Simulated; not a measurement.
# Cr2F11K4Pb2, PBE: a self-consistent calculation at fixed positions

Program: an electronic-structure code (development build), plane waves with its own PAW datasets. The cell is a crystal's, with a point defect. It was generated, and needn't be a real material.

## Input

Lengths are in Å, energies in eV and positions fractional. Keys for the starting density, mixing and convergence are left out.

```yaml
crystal:
  lattice:
    - [-4.052809, 0.024997, 4.21484]
    - [4.029556, 0.102619, 4.191586]
    - [0.077621, 8.12845, 0.127616]
  atoms:
    - { symbol: Cr, position: [0.978897, 0.979263, 0.995356], spin: 3.0 }
    - { symbol: Cr, position: [0.499944, 0.492836, 0.490565], spin: -3.0 }
    - { symbol: F, position: [0.27986, 0.745778, 0.513101], spin: 0.0 }
    - { symbol: F, position: [0.781341, 0.230058, 0.000951], spin: 0.0 }
    - { symbol: F, position: [0.482644, 0.478923, 0.747441], spin: 0.0 }
    - { symbol: F, position: [0.240265, 0.77197, 0.991402], spin: 0.0 }
    - { symbol: F, position: [0.738589, 0.264696, 0.499258], spin: 0.0 }
    - { symbol: F, position: [0.011146, 0.000121, 0.778311], spin: 0.0 }
    - { symbol: F, position: [0.482403, 0.491762, 0.266106], spin: 0.0 }
    - { symbol: F, position: [0.261475, 0.216999, 0.998498], spin: 0.0 }
    - { symbol: F, position: [0.719052, 0.738941, 0.512002], spin: 0.0 }
    - { symbol: F, position: [0.28076, 0.265402, 0.512903], spin: 0.0 }
    - { symbol: F, position: [0.766333, 0.774549, 0.999059], spin: 0.0 }
    - { symbol: K, position: [0.001144, 0.507382, 0.246956], spin: 0.0 }
    - { symbol: K, position: [0.499696, 0.991755, 0.738825], spin: 0.0 }
    - { symbol: K, position: [0.982902, 0.515995, 0.744164], spin: 0.0 }
    - { symbol: K, position: [0.511703, 0.986972, 0.248983], spin: 0.0 }
    - { symbol: Pb, position: [0.009084, 0.030538, 0.469966], spin: 0.0 }
    - { symbol: Pb, position: [0.502423, 0.496924, 0.987174], spin: 0.0 }
kpoints:
  mp_grid: { grid: [3, 3, 3], shift: [0.5, 0.5, 0.5] }
magnetization:
  spin_polarized: true
scf:
  occupations: { method: fermi_dirac }
hamiltonian:
  pseudopotentials: { kind: paw }
  xc: pbe
total_charge: -1
basis:
  ecutwfc: 420
```

## Result

- Free energy: -45607.3418 eV per cell, -2400.3864 eV per atom (its zero depends on the PAW datasets)
- Energy extrapolated to zero smearing: -45607.2540 eV per cell
- Valence electrons: 170
- k-points at the start of the run: 14
- Spin: collinear
- Total spin moment of the cell: about -0.5 μB

Electrons near each atom are the smooth valence density's integral over a sphere (radii in Å: Cr 1.40, F 0.96, K 1.40, Pb 1.40). The spheres may overlap, only waves up to 11 Å⁻¹ are summed, and the values aren't ionic charges. The spin moments are the program's own, from other spheres that don't overlap.

| Atom | Electrons | Spin moment, μB |
|---|---|---|
| Cr 1 | 14.94 | 2.55 |
| Cr 2 | 14.58 | -2.79 |
| F 3 | 6.78 | -0.03 |
| F 4 | 6.81 | 0.03 |
| F 5 | 6.83 | -0.01 |
| F 6 | 6.79 | 0.02 |
| F 7 | 6.83 | -0.04 |
| F 8 | 6.81 | 0.03 |
| F 9 | 6.81 | -0.04 |
| F 10 | 6.74 | 0.01 |
| F 11 | 6.75 | -0.03 |
| F 12 | 6.80 | -0.04 |
| F 13 | 6.84 | 0.05 |
| K 14 | 7.89 | -0.01 |
| K 15 | 7.88 | 0.00 |
| K 16 | 7.86 | 0.00 |
| K 17 | 7.89 | -0.01 |
| Pb 18 | 12.30 | -0.03 |
| Pb 19 | 12.47 | 0.01 |

Long-wave Fourier components of the smooth valence density, as its integral over the cell times exp(-iG·r), in electrons:

| h k l | d, Å | Re | Im |
|---|---|---|---|
| 0 0 1 | 8.124 | -0.06 | 6.82 |
| 1 0 0 | 5.843 | -8.76 | 0.40 |
| 0 1 0 | 5.807 | -4.24 | -0.38 |
| 0 1 1 | 4.805 | 8.84 | 8.14 |
| 1 0 1 | 4.761 | 11.4 | 5.96 |
| 1 0 -1 | 4.726 | 9.45 | -1.98 |
| 0 1 -1 | 4.647 | 10.8 | -0.74 |
| 1 1 0 | 4.202 | 34.9 | 1.76 |
| 0 0 2 | 4.062 | 46.1 | 6.25 |
| 1 -1 0 | 4.041 | 35.4 | -0.18 |
| 1 1 1 | 3.780 | 0.89 | 9.28 |
| 1 1 -1 | 3.686 | 0.49 | 0.84 |
| 1 -1 -1 | 3.646 | -1.62 | -6.98 |
| 1 -1 1 | 3.590 | 3.74 | 2.61 |

This state isn't known to be the ground state.
